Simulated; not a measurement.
# U2Fe2Se6, r2SCAN: a self-consistent calculation at fixed positions

Program: an electronic-structure code (development build), plane waves with its own PAW datasets. The cell matches entry 4317027 of the Crystallography Open Database, at 1.026 times its volume per atom.

## Input

Lengths are in Å, energies in eV and positions fractional. Keys for the starting density, mixing and convergence are left out.

```yaml
crystal:
  lattice:
    - [1.99015199, 6.16055869, 0.0]
    - [1.99015199, -6.16055869, 0.0]
    - [0.0, 0.0, -9.20089073]
  atoms:
    - { symbol: U, position: [0.75579, 0.24421, 0.75] }
    - { symbol: U, position: [0.24421, 0.75579, 0.25] }
    - { symbol: Fe, position: [0.0, 0.0, 0.0] }
    - { symbol: Fe, position: [0.0, 0.0, 0.5] }
    - { symbol: Se, position: [0.35775, 0.64225, 0.94392] }
    - { symbol: Se, position: [0.64225, 0.35775, 0.44392] }
    - { symbol: Se, position: [0.64225, 0.35775, 0.05608] }
    - { symbol: Se, position: [0.35775, 0.64225, 0.55608] }
    - { symbol: Se, position: [0.08329, 0.91671, 0.75] }
    - { symbol: Se, position: [0.91671, 0.08329, 0.25] }
kpoints:
  mp_grid: { grid: [5, 5, 2], shift: [0.5, 0.5, 0.0] }
magnetization:
  spin_polarized: false
scf:
  occupations: { method: fermi_dirac, width: 0.0133 }
  lower_state_search: standard
hamiltonian:
  pseudopotentials: { kind: paw }
  xc: r2scan
basis:
  ecutwfc: 500
```

## Result

- Free energy: -70044.0490 eV per cell, -7004.4049 eV per atom (its zero depends on the PAW datasets)
- Energy extrapolated to zero smearing: -70044.0383 eV per cell
- Valence electrons: 156
- k-points at the start of the run: 18
- Spin: not polarised

Electrons near each atom are the smooth valence density's integral over a sphere (radii in Å: U 1.40, Fe 1.40, Se 1.40). The spheres may overlap, only waves up to 11 Å⁻¹ are summed, and the values aren't ionic charges.

| Atom | Electrons |
|---|---|
| U 1 | 10.73 |
| U 2 | 10.73 |
| Fe 3 | 15.30 |
| Fe 4 | 15.30 |
| Se 5 | 15.08 |
| Se 6 | 15.08 |
| Se 7 | 15.08 |
| Se 8 | 15.08 |
| Se 9 | 15.13 |
| Se 10 | 15.13 |

Long-wave Fourier components of the smooth valence density, as the integral over the cell of the density times exp(-iG·r), in electrons:

| h k l | d, Å | Re | Im |
|---|---|---|---|
| 1 -1 0 | 6.161 | 9.69 | 0.00 |
| 1 -1 1 | 5.119 | 3.97 | 0.00 |
| 1 -1 -1 | 5.119 | -3.97 | 0.00 |
| 0 0 2 | 4.600 | 23.2 | 0.00 |
| 1 0 0 | 3.788 | 16.3 | 0.00 |
| 0 1 0 | 3.788 | 16.3 | 0.00 |
| 1 -1 2 | 3.686 | 19.3 | 0.00 |
| 1 -1 -2 | 3.686 | 19.3 | 0.00 |
| 1 0 1 | 3.502 | 11.4 | 0.00 |
| 1 0 -1 | 3.502 | -11.4 | 0.00 |
| 0 1 1 | 3.502 | -11.4 | 0.00 |
| 0 1 -1 | 3.502 | 11.4 | 0.00 |
| 2 -2 0 | 3.080 | -16.9 | 0.00 |
| 1 0 2 | 2.924 | -16.8 | 0.00 |

This state isn't known to be the ground state. Spin polarisation was switched off, and a magnetic state may lie much lower.
